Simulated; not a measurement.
# Sb4Ti4, a composed functional: a self-consistent calculation at fixed positions

Program: an electronic-structure code (development build), plane waves with its own PAW datasets. The cell is a known structure type with other elements put in, then strained and with its atoms displaced. It was generated, and needn't be a real material.

## Input

Lengths are in Å, energies in eV and positions fractional. Keys for the starting density, mixing and convergence are left out.

```yaml
crystal:
  lattice:
    - [1.979907, 3.515719, 0.092111]
    - [-1.907084, 3.473675, 0.014405]
    - [0.261858, 0.207238, 12.861531]
  atoms:
    - { symbol: Sb, position: [0.972791, 0.028148, 0.016242] }
    - { symbol: Sb, position: [0.991649, 0.005133, 0.495416] }
    - { symbol: Sb, position: [0.298677, 0.362793, 0.741206] }
    - { symbol: Sb, position: [0.626161, 0.657589, 0.254184] }
    - { symbol: Ti, position: [0.30042, 0.379106, 0.147391] }
    - { symbol: Ti, position: [0.753825, 0.701281, 0.628979] }
    - { symbol: Ti, position: [0.308925, 0.306327, 0.381237] }
    - { symbol: Ti, position: [0.634275, 0.625364, 0.894831] }
kpoints:
  mp_grid: { grid: [3, 3, 1], shift: [0, 0, 0] }
magnetization:
  spin_polarized: false
scf:
  occupations: { method: fermi_dirac }
hamiltonian:
  pseudopotentials: { kind: paw }
  xc:
    exchange: pbe
    correlation: pbe
    exx: { coeff: 0.182, omega: 0.13 }
basis:
  ecutwfc: 420
```

## Result

The hybrid ran on the mesh above. Its free energy and density were then corrected to a 5×5×2 mesh, by adding the change that a PBE run showed between the two meshes.

- Free energy: -35948.5680 eV per cell, -4493.5710 eV per atom (its zero depends on the PAW datasets)
- Valence electrons: 108
- k-points at the start of the run: 5
- Spin: not polarised

Electrons near each atom are the smooth valence density's integral over a sphere (radii in Å: Sb 1.40, Ti 1.40). The spheres may overlap, only waves up to 11 Å⁻¹ are summed, and the values aren't ionic charges.

| Atom | Electrons |
|---|---|
| Sb 1 | 13.38 |
| Sb 2 | 13.43 |
| Sb 3 | 13.37 |
| Sb 4 | 13.44 |
| Ti 5 | 10.92 |
| Ti 6 | 10.99 |
| Ti 7 | 10.89 |
| Ti 8 | 10.69 |

Long-wave Fourier components of the smooth valence density, as its integral over the cell times exp(-iG·r), in electrons:

| h k l | d, Å | Re | Im |
|---|---|---|---|
| 0 0 1 | 12.849 | -1.64 | -3.54 |
| 0 0 2 | 6.425 | -0.29 | -2.61 |
| 0 0 3 | 4.283 | 2.70 | -0.37 |
| 1 1 0 | 3.493 | -5.17 | 1.31 |
| 1 0 0 | 3.424 | -0.71 | -1.33 |
| 1 1 1 | 3.397 | 5.44 | -8.23 |
| 0 1 0 | 3.366 | -8.74 | -1.06 |
| 1 0 1 | 3.351 | -7.47 | 5.14 |
| 1 1 -1 | 3.345 | 9.66 | -1.35 |
| 0 1 -1 | 3.272 | -1.01 | 1.08 |
| 1 0 -1 | 3.268 | 0.41 | -1.95 |
| 0 1 1 | 3.240 | -6.69 | -0.71 |
| 0 0 4 | 3.212 | 8.54 | 8.16 |
| 1 1 2 | 3.109 | 33.7 | 1.48 |

This state isn't known to be the ground state.
